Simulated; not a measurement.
# CaTiO3CdNi3N, r2SCAN +U: a self-consistent calculation at fixed positions

Program: an electronic-structure code (development build), plane waves with its own PAW datasets. The cell is a stack of two films. It was generated, and needn't be a real material.

## Input

Lengths are in Å, energies in eV and positions fractional. Keys for the starting density, mixing and convergence are left out.

```yaml
crystal:
  lattice:
    - [3.826548, -0.017873, -0.01638]
    - [0.017873, -3.810317, 0.028641]
    - [-0.03566, -0.062352, 8.341829]
  atoms:
    - { symbol: Ca, position: [0.130048, 0.588617, 0.107927], spin: 0.0 }
    - { symbol: Ti, position: [0.629879, 0.092219, 0.353603], spin: 1.0 }
    - { symbol: O, position: [0.13592, 0.093132, 0.350257], spin: 0.0 }
    - { symbol: O, position: [0.64109, 0.103693, 0.114125], spin: 0.0 }
    - { symbol: O, position: [0.66883, 0.589258, 0.353355], spin: 0.0 }
    - { symbol: Cd, position: [0.562653, 0.433207, 0.832111], spin: 0.0 }
    - { symbol: Ni, position: [0.061267, 0.471048, 0.615654], spin: 2.0 }
    - { symbol: Ni, position: [0.530161, 0.977646, 0.62407], spin: 2.0 }
    - { symbol: Ni, position: [0.054782, 0.963049, 0.84525], spin: 2.0 }
    - { symbol: "N", position: [0.029318, 0.945206, 0.605362], spin: 0.0 }
kpoints:
  mp_grid: { grid: [5, 5, 2], shift: [0.0, 0.5, 0.0] }
magnetization:
  spin_polarized: true
scf:
  occupations: { method: fermi_dirac }
hamiltonian:
  pseudopotentials: { kind: paw }
  xc: r2scan
  hubbard:
    projectors: all-electron-ortho-atomic
    sites:
      - { species: Ni, l: d, u_eff: 3.37 }
      - { species: Ti, l: d, u_eff: 5.57 }
basis:
  ecutwfc: 500
```

## Result

- Free energy: -32215.1024 eV per cell, -3221.5102 eV per atom (its zero depends on the PAW datasets)
- Energy extrapolated to zero smearing: -32215.0784 eV per cell
- Valence electrons: 119
- k-points at the start of the run: 26
- Spin: collinear
- Total spin moment of the cell: about 0.9 μB

Electrons near each atom are the smooth valence density's integral over a sphere (radii in Å: Ca 1.40, Ti 1.40, O 0.95, Cd 1.40, Ni 1.38, N 1.02). The spheres may overlap, only waves up to 11 Å⁻¹ are summed, and the values aren't ionic charges. The spin moments are the program's own, from other spheres that don't overlap.

| Atom | Electrons | Spin moment, μB |
|---|---|---|
| Ca 1 | 8.43 | 0.00 |
| Ti 2 | 11.92 | 0.03 |
| O 3 | 5.79 | -0.07 |
| O 4 | 5.62 | 0.00 |
| O 5 | 5.79 | 0.02 |
| Cd 6 | 18.99 | -0.01 |
| Ni 7 | 18.04 | 0.63 |
| Ni 8 | 18.31 | -0.15 |
| Ni 9 | 17.70 | 0.67 |
| N 10 | 4.98 | -0.34 |

Long-wave Fourier components of the smooth valence density, as its integral over the cell times exp(-iG·r), in electrons:

| h k l | d, Å | Re | Im |
|---|---|---|---|
| 0 0 1 | 8.341 | -12.2 | 29.6 |
| 0 0 2 | 4.170 | -14.2 | -0.07 |
| 1 0 0 | 3.826 | -0.74 | 3.12 |
| 0 1 0 | 3.810 | 9.63 | -6.31 |
| 1 0 -1 | 3.489 | -3.79 | -5.39 |
| 0 1 1 | 3.485 | -7.49 | -0.27 |
| 1 0 1 | 3.466 | 7.94 | 1.63 |
| 0 1 -1 | 3.446 | -4.58 | 3.03 |
| 0 1 2 | 2.834 | 4.48 | 8.05 |
| 1 0 -2 | 2.832 | 13.6 | 2.06 |
| 1 0 2 | 2.807 | -3.83 | -8.51 |
| 0 1 -2 | 2.792 | -7.12 | -2.09 |
| 0 0 3 | 2.780 | 1.99 | 12.0 |
| 1 1 0 | 2.713 | 0.70 | 9.91 |

This state isn't known to be the ground state.
